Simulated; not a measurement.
# Ag, r2SCAN: a self-consistent calculation at fixed positions

Program: an electronic-structure code (development build), plane waves with its own PAW datasets. The system is an isolated atom, molecule or cluster in a periodic box.

## Input

Lengths are in Å, energies in eV and positions fractional. Keys for the starting density, mixing and convergence are left out.

```yaml
crystal:
  lattice:
    - [10.331468, 0.0, 0.0]
    - [0.0, 10.611733, 0.0]
    - [0.0, 0.0, 11.05824]
  atoms:
    - { symbol: Ag, position: [0.5, 0.5, 0.5], spin: 1.0 }
kpoints:
  mp_grid: { grid: [1, 1, 1], shift: [0.0, 0.0, 0.0] }
magnetization:
  spin_polarized: true
scf:
  occupations: { method: gaussian, width: 0.1688 }
hamiltonian:
  pseudopotentials: { kind: paw }
  xc: r2scan
basis:
  ecutwfc: 500
```

## Result

- Free energy: -7601.0761 eV per cell, -7601.0761 eV per atom (its zero depends on the PAW datasets)
- Energy extrapolated to zero smearing: -7601.0761 eV per cell
- Valence electrons: 19
- k-points at the start of the run: 1
- Spin: collinear
- Total spin moment of the cell: about -1.0 μB

Electrons near each atom are the smooth valence density's integral over a sphere (radii in Å: Ag 1.40). The spheres may overlap, only waves up to 11 Å⁻¹ are summed, and the values aren't ionic charges. The spin moments are the program's own, from other spheres that don't overlap.

| Atom | Electrons | Spin moment, μB |
|---|---|---|
| Ag 1 | 17.81 | -1.00 |

Long-wave Fourier components of the smooth valence density, as its integral over the cell times exp(-iG·r), in electrons:

| h k l | d, Å | Re | Im |
|---|---|---|---|
| 0 0 1 | 11.058 | -18.3 | 0.00 |
| 0 1 0 | 10.612 | -18.3 | 0.00 |
| 1 0 0 | 10.332 | -18.3 | 0.00 |
| 0 1 1 | 7.657 | 17.7 | 0.00 |
| 0 1 -1 | 7.657 | 17.7 | 0.00 |
| 1 0 1 | 7.549 | 17.7 | 0.00 |
| 1 0 -1 | 7.549 | 17.7 | 0.00 |
| 1 1 0 | 7.403 | 17.6 | 0.00 |
| 1 -1 0 | 7.403 | 17.6 | 0.00 |
| 1 1 1 | 6.152 | -17.0 | 0.00 |
| 1 1 -1 | 6.152 | -17.0 | 0.00 |
| 1 -1 1 | 6.152 | -17.0 | 0.00 |
| 1 -1 -1 | 6.152 | -17.0 | 0.00 |
| 0 0 2 | 5.529 | 16.6 | 0.00 |

This state isn't known to be the ground state.
